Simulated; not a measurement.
# Lu4Bi8O16Cs4, revPBE: a self-consistent calculation at fixed positions

Program: an electronic-structure code (development build), plane waves with its own PAW datasets. The cell is disordered. It was generated, and needn't be a real material.

## Input

Lengths are in Å, energies in eV and positions fractional. Keys for the starting density, mixing and convergence are left out.

```yaml
crystal:
  lattice:
    - [8.0407, -1.702551, 1.758856]
    - [1.421816, 7.078067, -1.394741]
    - [-0.212912, 0.457727, 10.750208]
  atoms:
    - { symbol: Lu, position: [0.511516, 0.050192, 0.622445] }
    - { symbol: Lu, position: [0.540133, 0.976163, 0.315156] }
    - { symbol: Lu, position: [0.940276, 0.40591, 0.263899] }
    - { symbol: Lu, position: [0.20252, 0.483697, 0.008464] }
    - { symbol: Bi, position: [0.901427, 0.917917, 0.27836] }
    - { symbol: Bi, position: [0.189334, 0.278012, 0.705876] }
    - { symbol: Bi, position: [0.872132, 0.042456, 0.63044] }
    - { symbol: Bi, position: [0.702091, 0.730716, 0.458966] }
    - { symbol: Bi, position: [0.976285, 0.139328, 0.022158] }
    - { symbol: Bi, position: [0.353689, 0.266757, 0.176795] }
    - { symbol: Bi, position: [0.625344, 0.352503, 0.443033] }
    - { symbol: Bi, position: [0.092575, 0.168257, 0.414754] }
    - { symbol: O, position: [0.799842, 0.313167, 0.577752] }
    - { symbol: O, position: [0.254957, 0.814934, 0.114121] }
    - { symbol: O, position: [0.192335, 0.956653, 0.010539] }
    - { symbol: O, position: [0.783408, 0.557313, 0.595499] }
    - { symbol: O, position: [0.70658, 0.694328, 0.235933] }
    - { symbol: O, position: [0.863818, 0.605351, 0.110253] }
    - { symbol: O, position: [0.581361, 0.480768, 0.702948] }
    - { symbol: O, position: [0.589684, 0.104834, 0.115748] }
    - { symbol: O, position: [0.126611, 0.075883, 0.189226] }
    - { symbol: O, position: [0.977677, 0.439569, 0.51416] }
    - { symbol: O, position: [0.708678, 0.334559, 0.152406] }
    - { symbol: O, position: [0.965438, 0.148729, 0.815492] }
    - { symbol: O, position: [0.261393, 0.067146, 0.53229] }
    - { symbol: O, position: [0.777043, 0.1317, 0.198054] }
    - { symbol: O, position: [0.944305, 0.41468, 0.769834] }
    - { symbol: O, position: [0.306467, 0.370351, 0.392635] }
    - { symbol: Cs, position: [0.552286, 0.783815, 0.932521] }
    - { symbol: Cs, position: [0.646061, 0.284548, 0.898959] }
    - { symbol: Cs, position: [0.08498, 0.779896, 0.776738] }
    - { symbol: Cs, position: [0.186725, 0.72525, 0.399538] }
kpoints:
  mp_grid: { grid: [2, 3, 2], shift: [0.5, 0.5, 0.5] }
magnetization:
  spin_polarized: false
scf:
  occupations: { method: fermi_dirac }
  lower_state_search: "off"
hamiltonian:
  pseudopotentials: { kind: paw }
  xc: revpbe
basis:
  ecutwfc: 420
```

## Result

- Free energy: -189995.0106 eV per cell, -5937.3441 eV per atom (its zero depends on the PAW datasets)
- Energy extrapolated to zero smearing: -189994.6827 eV per cell
- Valence electrons: 352
- k-points at the start of the run: 6
- Spin: not polarised

Electrons near each atom are the smooth valence density's integral over a sphere (radii in Å: Lu 1.40, Bi 1.40, O 0.95, Cs 1.40). The spheres may overlap, only waves up to 11 Å⁻¹ are summed, and the values aren't ionic charges.

| Atom | Electrons |
|---|---|
| Lu 1 | 22.83 |
| Lu 2 | 22.85 |
| Lu 3 | 22.88 |
| Lu 4 | 22.75 |
| Bi 5 | 12.99 |
| Bi 6 | 12.82 |
| Bi 7 | 12.96 |
| Bi 8 | 13.07 |
| Bi 9 | 12.89 |
| Bi 10 | 12.80 |
| Bi 11 | 12.88 |
| Bi 12 | 12.98 |
| O 13 | 5.49 |
| O 14 | 5.41 |
| O 15 | 5.44 |
| O 16 | 5.41 |
| O 17 | 5.51 |
| O 18 | 5.38 |
| O 19 | 5.35 |
| O 20 | 5.52 |
| O 21 | 5.59 |
| O 22 | 5.46 |
| O 23 | 5.42 |
| O 24 | 5.61 |
| O 25 | 5.60 |
| O 26 | 5.59 |
| O 27 | 5.45 |
| O 28 | 5.53 |
| Cs 29 | 6.72 |
| Cs 30 | 6.76 |
| Cs 31 | 6.74 |
| Cs 32 | 6.76 |

Long-wave Fourier components of the smooth valence density, as its integral over the cell times exp(-iG·r), in electrons:

| h k l | d, Å | Re | Im |
|---|---|---|---|
| 0 0 1 | 10.470 | -28.5 | -52.0 |
| 1 0 0 | 8.263 | 23.9 | 18.8 |
| 0 1 0 | 7.265 | 21.6 | -66.3 |
| 1 0 1 | 7.126 | 33.3 | -42.5 |
| 0 1 -1 | 6.424 | -24.0 | 6.89 |
| 1 0 -1 | 5.993 | 11.4 | -30.7 |
| 0 1 1 | 5.598 | -20.3 | 2.10 |
| 1 -1 0 | 5.519 | -21.6 | 20.9 |
| 1 -1 1 | 5.420 | 0.67 | 30.1 |
| 1 1 0 | 5.396 | -41.6 | -13.2 |
| 0 0 2 | 5.235 | -9.25 | -24.3 |
| 1 0 2 | 4.823 | -6.92 | -19.8 |
| 1 1 1 | 4.809 | 25.8 | 36.3 |
| 1 1 -1 | 4.783 | 28.8 | -2.20 |

This state isn't known to be the ground state.
